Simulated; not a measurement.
# Pr3Sn3Mg3, r2SCAN: a self-consistent calculation at fixed positions

Program: an electronic-structure code (development build), plane waves with its own PAW datasets. The cell is disordered. It was generated, and needn't be a real material.

## Input

Lengths are in Å, energies in eV and positions fractional. Keys for the starting density, mixing and convergence are left out.

```yaml
crystal:
  lattice:
    - [7.356497, -0.621973, -0.291967]
    - [0.663924, 7.666776, 0.194469]
    - [0.766062, -0.151604, 4.962953]
  atoms:
    - { symbol: Pr, position: [0.093587, 0.318954, 0.343139] }
    - { symbol: Pr, position: [0.448072, 0.661867, 0.360635] }
    - { symbol: Pr, position: [0.768353, 0.143736, 0.878469] }
    - { symbol: Sn, position: [0.344886, 0.964351, 0.940234] }
    - { symbol: Sn, position: [0.486314, 0.083609, 0.416277] }
    - { symbol: Sn, position: [0.009964, 0.784006, 0.433058] }
    - { symbol: Mg, position: [0.747814, 0.616514, 0.826687] }
    - { symbol: Mg, position: [0.384287, 0.347767, 0.804585] }
    - { symbol: Mg, position: [0.142746, 0.644772, 0.911832] }
kpoints:
  mp_grid: { grid: [3, 3, 4], shift: [0.0, 0.0, 0.5] }
magnetization:
  spin_polarized: false
scf:
  occupations: { method: fermi_dirac }
  lower_state_search: standard
hamiltonian:
  pseudopotentials: { kind: paw }
  xc: r2scan
basis:
  ecutwfc: 500
```

## Result

- Free energy: -44737.2315 eV per cell, -4970.8035 eV per atom (its zero depends on the PAW datasets)
- Energy extrapolated to zero smearing: -44736.6529 eV per cell
- Valence electrons: 111
- k-points at the start of the run: 18
- Spin: not polarised

Electrons near each atom are the smooth valence density's integral over a sphere (radii in Å: Pr 1.40, Sn 1.40, Mg 1.40). The spheres may overlap, only waves up to 11 Å⁻¹ are summed, and the values aren't ionic charges.

| Atom | Electrons |
|---|---|
| Pr 1 | 10.36 |
| Pr 2 | 10.39 |
| Pr 3 | 10.36 |
| Sn 4 | 12.29 |
| Sn 5 | 12.36 |
| Sn 6 | 12.21 |
| Mg 7 | 8.82 |
| Mg 8 | 8.96 |
| Mg 9 | 8.98 |

Long-wave Fourier components of the smooth valence density, as its integral over the cell times exp(-iG·r), in electrons:

| h k l | d, Å | Re | Im |
|---|---|---|---|
| 0 1 0 | 7.698 | 4.43 | 5.47 |
| 1 0 0 | 7.339 | -8.32 | -15.2 |
| 1 1 0 | 5.312 | -8.83 | 9.91 |
| 1 -1 0 | 5.311 | -13.6 | -8.91 |
| 0 0 1 | 4.990 | 0.16 | 5.60 |
| 1 0 1 | 4.368 | -9.78 | -3.48 |
| 0 1 1 | 4.203 | 1.48 | -6.43 |
| 0 1 -1 | 4.172 | -3.25 | 2.82 |
| 1 0 -1 | 3.922 | 5.16 | 2.83 |
| 0 2 0 | 3.849 | -8.69 | -16.4 |
| 1 1 1 | 3.810 | -1.03 | -3.73 |
| 1 -1 1 | 3.787 | 2.30 | 2.09 |
| 2 0 0 | 3.670 | 8.18 | 8.51 |
| 1 -1 -1 | 3.503 | -17.4 | -3.51 |

This state isn't known to be the ground state.
